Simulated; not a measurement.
# Li3CaB2, a composed functional: a self-consistent calculation at fixed positions

Program: an electronic-structure code (development build), plane waves with its own PAW datasets. The cell is a known structure type with other elements put in, at an estimated volume, with no exact symmetry. It was generated, and needn't be a real material.

## Input

Lengths are in Å, energies in eV and positions fractional. Keys for the starting density, mixing and convergence are left out.

```yaml
crystal:
  lattice:
    - [5.56588421, -0.02872603, -0.0117794]
    - [-2.8078198, 4.814145, -0.00160596]
    - [-0.00619398, -0.00455157, 2.92508223]
  atoms:
    - { symbol: Li, position: [0.494985, 0.000786, 0.981176] }
    - { symbol: Li, position: [0.482869, 0.486065, 0.040794] }
    - { symbol: Li, position: [0.982343, 0.490491, 0.990809] }
    - { symbol: Ca, position: [0.989528, 0.999021, 0.486168] }
    - { symbol: B, position: [0.339551, 0.679844, 0.482695] }
    - { symbol: B, position: [0.661724, 0.327206, 0.470004] }
kpoints:
  mp_grid: { grid: [4, 4, 6], shift: [0.0, 0.0, 0.0] }
magnetization:
  spin_polarized: false
scf:
  occupations: { method: tetrahedron }
  lower_state_search: "off"
hamiltonian:
  pseudopotentials: { kind: paw }
  xc:
    exchange: { pbe: { weight: 1.0, kappa: 0.47, mu: 0.2215 } }
    correlation: { pbe: { weight: 1.0, beta: 0.0625 } }
basis:
  ecutwfc: 420
```

## Result

- Free energy: -2730.1776 eV per cell, -455.0296 eV per atom (its zero depends on the PAW datasets)
- Valence electrons: 25
- k-points at the start of the run: 52
- Spin: not polarised

Electrons near each atom are the smooth valence density's integral over a sphere (radii in Å: Li 1.40, Ca 1.40, B 1.15). The spheres may overlap, only waves up to 11 Å⁻¹ are summed, and the values aren't ionic charges.

| Atom | Electrons |
|---|---|
| Li 1 | 3.46 |
| Li 2 | 3.36 |
| Li 3 | 3.35 |
| Ca 4 | 8.51 |
| B 5 | 2.36 |
| B 6 | 2.40 |

Long-wave Fourier components of the smooth valence density, as its integral over the cell times exp(-iG·r), in electrons:

| h k l | d, Å | Re | Im |
|---|---|---|---|
| 1 -1 0 | 4.837 | 2.71 | 0.24 |
| 0 1 0 | 4.800 | 3.07 | -0.28 |
| 1 0 0 | 4.793 | 2.65 | 0.45 |
| 0 0 1 | 2.925 | -2.63 | -1.04 |
| 1 -2 0 | 2.787 | 5.66 | 0.40 |
| 2 -1 0 | 2.783 | 5.61 | 0.27 |
| 1 1 0 | 2.762 | 5.55 | 0.29 |
| 1 -1 -1 | 2.505 | -5.61 | 0.62 |
| 1 0 -1 | 2.503 | -5.56 | -0.42 |
| 0 1 -1 | 2.501 | -5.57 | -0.56 |
| 1 -1 1 | 2.501 | -5.66 | -1.40 |
| 0 1 1 | 2.494 | -5.75 | -0.05 |
| 1 0 1 | 2.491 | -5.46 | -0.29 |
| 2 -2 0 | 2.418 | 8.76 | 0.88 |

This state isn't known to be the ground state.
